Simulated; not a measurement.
# Pb6Ho2, r2SCAN: a self-consistent calculation at fixed positions

Program: an electronic-structure code (development build), plane waves with its own PAW datasets. The cell is strained, with displaced atoms. It was generated, and needn't be a real material.

## Input

Lengths are in Å, energies in eV and positions fractional. Keys for the starting density, mixing and convergence are left out.

```yaml
crystal:
  lattice:
    - [9.541476, -0.084167, 0.007046]
    - [-0.042084, 4.815299, -0.003977]
    - [0.003523, -0.003977, 4.741659]
  atoms:
    - { symbol: Pb, position: [0.019608, 0.461424, 0.496874] }
    - { symbol: Pb, position: [0.543518, 0.487708, 0.531703] }
    - { symbol: Pb, position: [0.231251, 0.958494, 0.480804] }
    - { symbol: Pb, position: [0.743092, 0.983693, 0.480341] }
    - { symbol: Pb, position: [0.253165, 0.558796, 0.025983] }
    - { symbol: Pb, position: [0.772143, 0.463606, 0.976039] }
    - { symbol: Ho, position: [0.002297, 0.964945, 0.944366], spin: 4.0 }
    - { symbol: Ho, position: [0.486589, 0.963513, 0.977608], spin: 4.0 }
kpoints:
  mp_grid: { grid: [2, 4, 4], shift: [0.0, 0.0, 0.0] }
magnetization:
  spin_polarized: true
scf:
  occupations: { method: gaussian, width: 0.0293 }
hamiltonian:
  pseudopotentials: { kind: paw }
  xc: r2scan
basis:
  ecutwfc: 500
```

## Result

- Free energy: -94190.8732 eV per cell, -11773.8591 eV per atom (its zero depends on the PAW datasets)
- Energy extrapolated to zero smearing: -94190.8708 eV per cell
- Valence electrons: 126
- k-points at the start of the run: 20
- Spin: collinear
- Total spin moment of the cell: about 6.9 μB

Electrons near each atom are the smooth valence density's integral over a sphere (radii in Å: Pb 1.40, Ho 1.40). The spheres may overlap, only waves up to 11 Å⁻¹ are summed, and the values aren't ionic charges. The spin moments are the program's own, from other spheres that don't overlap.

| Atom | Electrons | Spin moment, μB |
|---|---|---|
| Pb 1 | 12.14 | -0.01 |
| Pb 2 | 12.14 | 0.00 |
| Pb 3 | 12.18 | -0.01 |
| Pb 4 | 12.13 | -0.02 |
| Pb 5 | 12.19 | 0.00 |
| Pb 6 | 12.12 | 0.01 |
| Ho 7 | 18.91 | 3.49 |
| Ho 8 | 18.87 | 3.46 |

Long-wave Fourier components of the smooth valence density, as its integral over the cell times exp(-iG·r), in electrons:

| h k l | d, Å | Re | Im |
|---|---|---|---|
| 1 0 0 | 9.540 | 2.96 | -0.10 |
| 0 1 0 | 4.815 | 13.0 | 9.56 |
| 2 0 0 | 4.770 | 11.5 | -5.79 |
| 0 0 1 | 4.742 | 11.8 | 7.43 |
| 1 -1 0 | 4.329 | -8.11 | -1.13 |
| 1 1 0 | 4.268 | 7.32 | -4.93 |
| 1 0 1 | 4.249 | -4.12 | -1.72 |
| 1 0 -1 | 4.244 | 2.54 | -4.50 |
| 2 -1 0 | 3.419 | 12.8 | 3.40 |
| 0 1 -1 | 3.381 | 11.7 | 3.64 |
| 0 1 1 | 3.376 | 11.1 | 10.5 |
| 2 0 1 | 3.365 | 12.7 | 24.0 |
| 2 0 -1 | 3.360 | 12.7 | 3.17 |
| 2 1 0 | 3.359 | 12.1 | 2.88 |

This state isn't known to be the ground state. An open f shell has many self-consistent states, and a run often ends in a higher one.
